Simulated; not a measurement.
# OsIrO2, PBE +U with spin-orbit coupling: a self-consistent calculation at fixed positions

Program: an electronic-structure code (development build), plane waves with its own PAW datasets. The cell is a known structure type with other elements put in, then strained and with its atoms displaced. It was generated, and needn't be a real material.

## Input

Lengths are in Å, energies in eV and positions fractional. Keys for the starting density, mixing and convergence are left out.

```yaml
crystal:
  lattice:
    - [1.433072, 2.482062, 3.0e-05]
    - [-1.433035, 2.482041, 4.9e-05]
    - [-5.3e-05, -1.654605, 6.003989]
  atoms:
    - { symbol: Os, position: [0.977608, 0.979216, 0.949797] }
    - { symbol: Ir, position: [0.464287, 0.478604, 0.461188] }
    - { symbol: O, position: [0.071067, 0.119078, 0.331475] }
    - { symbol: O, position: [0.741016, 0.015028, 0.642547] }
kpoints:
  mp_grid: { grid: [7, 7, 3], shift: [0.0, 0.0, 0.0] }
magnetization:
  noncollinear: true
  spin_orbit: true
scf:
  occupations: { method: fermi_dirac }
hamiltonian:
  pseudopotentials: { kind: paw_fr }
  xc: pbe
  hubbard:
    projectors: all-electron-ortho-atomic
    sites: [{ species: Os, l: d, u: 6.82, j: 0.37 }]
basis:
  ecutwfc: 420
```

## Result

- Free energy: -24501.2558 eV per cell, -6125.3140 eV per atom (its zero depends on the PAW datasets)
- Energy extrapolated to zero smearing: -24501.2404 eV per cell
- Valence electrons: 45
- k-points at the start of the run: 74
- Spin: spinor wavefunctions, with every site's spin moment under 0.01 μB

Electrons near each atom are the smooth valence density's integral over a sphere (radii in Å: Os 1.40, Ir 1.40, O 0.95). The spheres may overlap, only waves up to 11 Å⁻¹ are summed, and the values aren't ionic charges.

| Atom | Electrons |
|---|---|
| Os 1 | 14.94 |
| Ir 2 | 18.12 |
| O 3 | 6.15 |
| O 4 | 6.14 |

Eigenvalues of the Hubbard occupation matrices (spin and orbital together):

- Os 1 5d: 0.23 0.23 0.36 0.36 0.87 0.87 0.95 0.95 0.97 0.97

Long-wave Fourier components of the smooth valence density, as its integral over the cell times exp(-iG·r), in electrons:

| h k l | d, Å | Re | Im |
|---|---|---|---|
| 0 0 1 | 6.004 | -7.24 | 0.24 |
| 0 0 2 | 3.002 | 12.9 | 9.53 |
| 1 0 0 | 2.459 | 2.44 | 1.38 |
| 0 1 0 | 2.459 | 5.64 | -3.10 |
| 1 1 -1 | 2.459 | 4.31 | -0.76 |
| 1 0 -1 | 2.393 | 17.2 | 0.22 |
| 1 1 0 | 2.393 | 15.2 | 4.79 |
| 0 1 -1 | 2.393 | 12.6 | -1.22 |
| 1 0 1 | 2.174 | 6.11 | 1.49 |
| 0 1 1 | 2.174 | 6.42 | 6.83 |
| 1 1 -2 | 2.174 | 5.57 | -3.02 |
| 1 0 -2 | 2.044 | -6.75 | -3.52 |
| 1 1 1 | 2.044 | -6.08 | -1.84 |
| 0 1 -2 | 2.044 | -4.26 | 1.71 |

A later search on this cell and these settings reached a state 151 meV per atom lower, so the state above isn't the ground state.
